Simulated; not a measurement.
# Se2CrCu, r2SCAN: a self-consistent calculation at fixed positions

Program: an electronic-structure code (development build), plane waves with its own PAW datasets. The cell is strained, with displaced atoms. It was generated, and needn't be a real material.

## Input

Lengths are in Å, energies in eV and positions fractional. Keys for the starting density, mixing and convergence are left out.

```yaml
crystal:
  lattice:
    - [3.620492, 0.001913, -0.042595]
    - [-1.808589, 3.058859, 0.03989]
    - [-1.884767, 1.056822, 6.229216]
  atoms:
    - { symbol: Se, position: [0.987491, 0.001159, 0.997521] }
    - { symbol: Se, position: [0.191559, 0.865923, 0.435053] }
    - { symbol: Cr, position: [0.784051, 0.250534, 0.233716] }
    - { symbol: Cu, position: [0.246736, 0.841992, 0.739744] }
kpoints:
  mp_grid: { grid: [6, 6, 3], shift: [0.0, 0.5, 0.0] }
magnetization:
  spin_polarized: false
scf:
  occupations: { method: fermi_dirac }
  lower_state_search: "off"
hamiltonian:
  pseudopotentials: { kind: paw }
  xc: r2scan
basis:
  ecutwfc: 500
```

## Result

- Free energy: -20969.0113 eV per cell, -5242.2528 eV per atom (its zero depends on the PAW datasets)
- Energy extrapolated to zero smearing: -20968.9576 eV per cell
- Valence electrons: 65
- k-points at the start of the run: 54
- Spin: not polarised

Electrons near each atom are the smooth valence density's integral over a sphere (radii in Å: Se 1.40, Cr 1.40, Cu 1.40). The spheres may overlap, only waves up to 11 Å⁻¹ are summed, and the values aren't ionic charges.

| Atom | Electrons |
|---|---|
| Se 1 | 15.28 |
| Se 2 | 15.84 |
| Cr 3 | 13.58 |
| Cu 4 | 19.03 |

Long-wave Fourier components of the smooth valence density, as its integral over the cell times exp(-iG·r), in electrons:

| h k l | d, Å | Re | Im |
|---|---|---|---|
| 0 0 1 | 6.200 | 1.28 | -0.32 |
| 0 0 2 | 3.100 | -5.28 | 4.54 |
| 1 -1 -1 | 3.084 | 9.23 | 11.4 |
| 1 0 0 | 3.067 | 17.3 | -14.8 |
| 0 1 0 | 3.013 | 26.2 | 10.9 |
| 1 0 -1 | 2.969 | -12.1 | 15.1 |
| 1 -1 0 | 2.929 | -15.1 | -14.8 |
| 0 1 1 | 2.917 | -14.4 | -3.90 |
| 1 -1 -2 | 2.620 | 20.3 | 0.46 |
| 1 0 1 | 2.572 | 24.6 | 8.12 |
| 0 1 -1 | 2.542 | 19.8 | -13.2 |
| 1 0 -2 | 2.406 | 3.49 | -2.18 |
| 0 1 2 | 2.377 | 1.26 | 5.35 |
| 1 -1 1 | 2.357 | 18.4 | 7.58 |

This state isn't known to be the ground state.
